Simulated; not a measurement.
# Pb2Te2F2, a composed functional: a self-consistent calculation at fixed positions

Program: an electronic-structure code (development build), plane waves with its own PAW datasets. The cell is a known structure type with other elements put in, then strained and with its atoms displaced. It was generated, and needn't be a real material.

## Input

Lengths are in Å, energies in eV and positions fractional. Keys for the starting density, mixing and convergence are left out.

```yaml
crystal:
  lattice:
    - [4.203208, -0.083348, -0.017539]
    - [-0.083348, 4.171666, 0.113813]
    - [-0.031847, 0.20666, 7.739376]
  atoms:
    - { symbol: Pb, position: [0.984276, 0.489039, 0.183145] }
    - { symbol: Pb, position: [0.493331, 0.008132, 0.816059] }
    - { symbol: Te, position: [0.974385, 0.492196, 0.653599] }
    - { symbol: Te, position: [0.527695, 0.987995, 0.344372] }
    - { symbol: F, position: [0.512961, 0.514783, 0.008565] }
    - { symbol: F, position: [0.997721, 0.991231, 0.004182] }
kpoints:
  mp_grid: { grid: [4, 4, 3], shift: [0.5, 0.5, 0.0] }
magnetization:
  spin_polarized: false
scf:
  occupations: { method: fermi_dirac }
  lower_state_search: "off"
hamiltonian:
  pseudopotentials: { kind: paw }
  xc:
    exchange: { pbe: { weight: 1.0, kappa: 1.293, mu: 0.1912 } }
    correlation: lyp
basis:
  ecutwfc: 420
```

## Result

- Free energy: -39230.8816 eV per cell, -6538.4803 eV per atom (its zero depends on the PAW datasets)
- Energy extrapolated to zero smearing: -39230.8090 eV per cell
- Valence electrons: 74
- k-points at the start of the run: 24
- Spin: not polarised

Electrons near each atom are the smooth valence density's integral over a sphere (radii in Å: Pb 1.40, Te 1.40, F 0.96). The spheres may overlap, only waves up to 11 Å⁻¹ are summed, and the values aren't ionic charges.

| Atom | Electrons |
|---|---|
| Pb 1 | 11.87 |
| Pb 2 | 11.85 |
| Te 3 | 14.07 |
| Te 4 | 14.07 |
| F 5 | 6.70 |
| F 6 | 6.70 |

Long-wave Fourier components of the smooth valence density, as its integral over the cell times exp(-iG·r), in electrons:

| h k l | d, Å | Re | Im |
|---|---|---|---|
| 0 0 1 | 7.731 | 7.15 | -0.62 |
| 1 0 0 | 4.201 | 0.02 | 5.10 |
| 0 1 0 | 4.165 | 0.00 | 0.07 |
| 0 0 2 | 3.865 | -8.61 | -1.13 |
| 0 1 1 | 3.752 | 1.15 | -1.36 |
| 1 0 -1 | 3.701 | -1.37 | -3.09 |
| 1 0 1 | 3.681 | 1.22 | 0.53 |
| 0 1 -1 | 3.587 | -0.89 | 2.01 |
| 1 -1 0 | 3.018 | -22.3 | 0.20 |
| 0 1 2 | 2.912 | -1.31 | 29.2 |
| 1 1 0 | 2.901 | -21.5 | -2.69 |
| 1 0 -2 | 2.854 | -0.37 | 25.7 |
| 1 -1 -1 | 2.854 | 11.8 | -0.63 |
| 1 0 2 | 2.835 | 0.97 | -27.3 |

This state isn't known to be the ground state.
